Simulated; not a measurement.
# Si, r2SCAN: a self-consistent calculation at fixed positions

Program: an electronic-structure code (development build), plane waves with its own PAW datasets. The system is an isolated atom, molecule or cluster in a periodic box.

## Input

Lengths are in Å, energies in eV and positions fractional. Keys for the starting density, mixing and convergence are left out.

```yaml
crystal:
  lattice:
    - [11.004302, 0.0, 0.0]
    - [0.0, 10.885455, 0.0]
    - [0.0, 0.0, 10.489935]
  atoms:
    - { symbol: Si, position: [0.5, 0.5, 0.5], spin: 2.0 }
kpoints:
  mp_grid: { grid: [1, 1, 1], shift: [0.0, 0.0, 0.0] }
magnetization:
  spin_polarized: true
scf:
  occupations: { method: fermi_dirac }
hamiltonian:
  pseudopotentials: { kind: paw }
  xc: r2scan
basis:
  ecutwfc: 500
```

## Result

- Free energy: -634.4044 eV per cell, -634.4044 eV per atom (its zero depends on the PAW datasets)
- Energy extrapolated to zero smearing: -634.3898 eV per cell
- Valence electrons: 4
- k-points at the start of the run: 1 (the crystal's symmetry wasn't imposed)
- Spin: collinear
- Total spin moment of the cell: about 2.0 μB

Electrons near each atom are the smooth valence density's integral over a sphere (radii in Å: Si 1.40). The spheres may overlap, only waves up to 11 Å⁻¹ are summed, and the values aren't ionic charges. The spin moments are the program's own, from other spheres that don't overlap.

| Atom | Electrons | Spin moment, μB |
|---|---|---|
| Si 1 | 2.56 | 2.00 |

Long-wave Fourier components of the smooth valence density, as its integral over the cell times exp(-iG·r), in electrons:

| h k l | d, Å | Re | Im |
|---|---|---|---|
| 1 0 0 | 11.004 | -3.59 | 0.00 |
| 0 1 0 | 10.886 | -3.57 | 0.00 |
| 0 0 1 | 10.490 | -3.56 | 0.00 |
| 1 1 0 | 7.739 | 3.29 | 0.00 |
| 1 -1 0 | 7.739 | 3.14 | 0.00 |
| 1 0 1 | 7.593 | 3.11 | 0.00 |
| 1 0 -1 | 7.593 | 3.29 | 0.00 |
| 0 1 1 | 7.553 | 3.10 | 0.00 |
| 0 1 -1 | 7.553 | 3.26 | 0.00 |
| 1 1 1 | 6.228 | -2.77 | 0.00 |
| 1 1 -1 | 6.228 | -3.09 | 0.00 |
| 1 -1 1 | 6.228 | -2.78 | 0.00 |
| 1 -1 -1 | 6.228 | -2.81 | 0.00 |
| 2 0 0 | 5.502 | 2.62 | 0.00 |

This state isn't known to be the ground state.
